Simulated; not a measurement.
# Zn2Ni2Cu4Hg6Ti2, PBE: a self-consistent calculation at fixed positions

Program: an electronic-structure code (development build), plane waves with its own PAW datasets. The cell is a stack of two films. It was generated, and needn't be a real material.

## Input

Lengths are in Å, energies in eV and positions fractional. Keys for the starting density, mixing and convergence are left out.

```yaml
crystal:
  lattice:
    - [4.03583, 0.031185, -0.004814]
    - [-0.031185, -3.991269, 0.008607]
    - [-0.020857, -0.037294, 17.354501]
  atoms:
    - { symbol: Zn, position: [0.10794, 0.567029, 0.0443], spin: 0.0 }
    - { symbol: Zn, position: [0.103844, 0.569731, 0.199629], spin: 0.0 }
    - { symbol: Ni, position: [0.120099, 0.1013, 0.120557], spin: 2.0 }
    - { symbol: Ni, position: [0.138774, 0.087818, 0.282689], spin: -2.0 }
    - { symbol: Cu, position: [0.619485, 0.598808, 0.112305], spin: 1.0 }
    - { symbol: Cu, position: [0.608698, 0.616436, 0.276612], spin: -1.0 }
    - { symbol: Cu, position: [0.623923, 0.074855, 0.039753], spin: 1.0 }
    - { symbol: Cu, position: [0.64531, 0.074285, 0.199062], spin: -1.0 }
    - { symbol: Hg, position: [0.324496, 0.22308, 0.586168], spin: 0.0 }
    - { symbol: Hg, position: [0.342176, 0.234963, 0.908457], spin: 0.0 }
    - { symbol: Hg, position: [0.33646, 0.716251, 0.428065], spin: 0.0 }
    - { symbol: Hg, position: [0.327164, 0.744194, 0.74137], spin: 0.0 }
    - { symbol: Hg, position: [0.829356, 0.23126, 0.420938], spin: 0.0 }
    - { symbol: Hg, position: [0.831988, 0.23954, 0.746802], spin: 0.0 }
    - { symbol: Ti, position: [0.813933, 0.727545, 0.584138], spin: 1.0 }
    - { symbol: Ti, position: [0.8128, 0.719306, 0.906992], spin: -1.0 }
kpoints:
  mp_grid: { grid: [5, 5, 1], shift: [0.5, 0.5, 0.5] }
magnetization:
  spin_polarized: true
scf:
  occupations: { method: methfessel_paxton, width: 0.1915 }
hamiltonian:
  pseudopotentials: { kind: paw }
  xc: pbe
basis:
  ecutwfc: 420
```

## Result

- Free energy: -132694.6220 eV per cell, -8293.4139 eV per atom (its zero depends on the PAW datasets)
- Energy extrapolated to zero smearing: -132694.6238 eV per cell
- Valence electrons: 280
- k-points at the start of the run: 13
- Spin: collinear

Electrons near each atom are the smooth valence density's integral over a sphere (radii in Å: Zn 1.40, Ni 1.38, Cu 1.40, Hg 1.40, Ti 1.40). The spheres may overlap, only waves up to 11 Å⁻¹ are summed, and the values aren't ionic charges. The spin moments are the program's own, from other spheres that don't overlap.

| Atom | Electrons | Spin moment, μB |
|---|---|---|
| Zn 1 | 11.56 | -0.01 |
| Zn 2 | 11.72 | 0.00 |
| Ni 3 | 17.87 | -0.09 |
| Ni 4 | 17.46 | -0.11 |
| Cu 5 | 18.91 | -0.01 |
| Cu 6 | 18.55 | 0.00 |
| Cu 7 | 18.68 | -0.01 |
| Cu 8 | 18.90 | 0.00 |
| Hg 9 | 18.67 | 0.03 |
| Hg 10 | 18.72 | -0.03 |
| Hg 11 | 18.62 | 0.00 |
| Hg 12 | 18.61 | 0.00 |
| Hg 13 | 18.62 | 0.00 |
| Hg 14 | 18.61 | -0.01 |
| Ti 15 | 10.54 | 1.01 |
| Ti 16 | 10.62 | -0.98 |

Long-wave Fourier components of the smooth valence density, as its integral over the cell times exp(-iG·r), in electrons:

| h k l | d, Å | Re | Im |
|---|---|---|---|
| 0 0 1 | 17.354 | 22.6 | -42.9 |
| 0 0 2 | 8.677 | -16.7 | -26.1 |
| 0 0 3 | 5.785 | -9.51 | -16.3 |
| 0 0 4 | 4.339 | 4.08 | 5.65 |
| 1 0 0 | 4.035 | -18.3 | 1.44 |
| 0 1 0 | 3.991 | 11.5 | -16.4 |
| 1 0 -1 | 3.933 | -18.4 | 8.42 |
| 1 0 1 | 3.929 | 6.73 | 11.7 |
| 0 1 1 | 3.893 | 10.6 | -10.4 |
| 0 1 -1 | 3.886 | 0.60 | 1.12 |
| 1 0 -2 | 3.662 | -10.5 | -5.63 |
| 1 0 2 | 3.656 | 0.48 | -0.96 |
| 0 1 2 | 3.632 | -3.45 | -12.7 |
| 0 1 -2 | 3.620 | -0.77 | -0.67 |

This state isn't known to be the ground state.
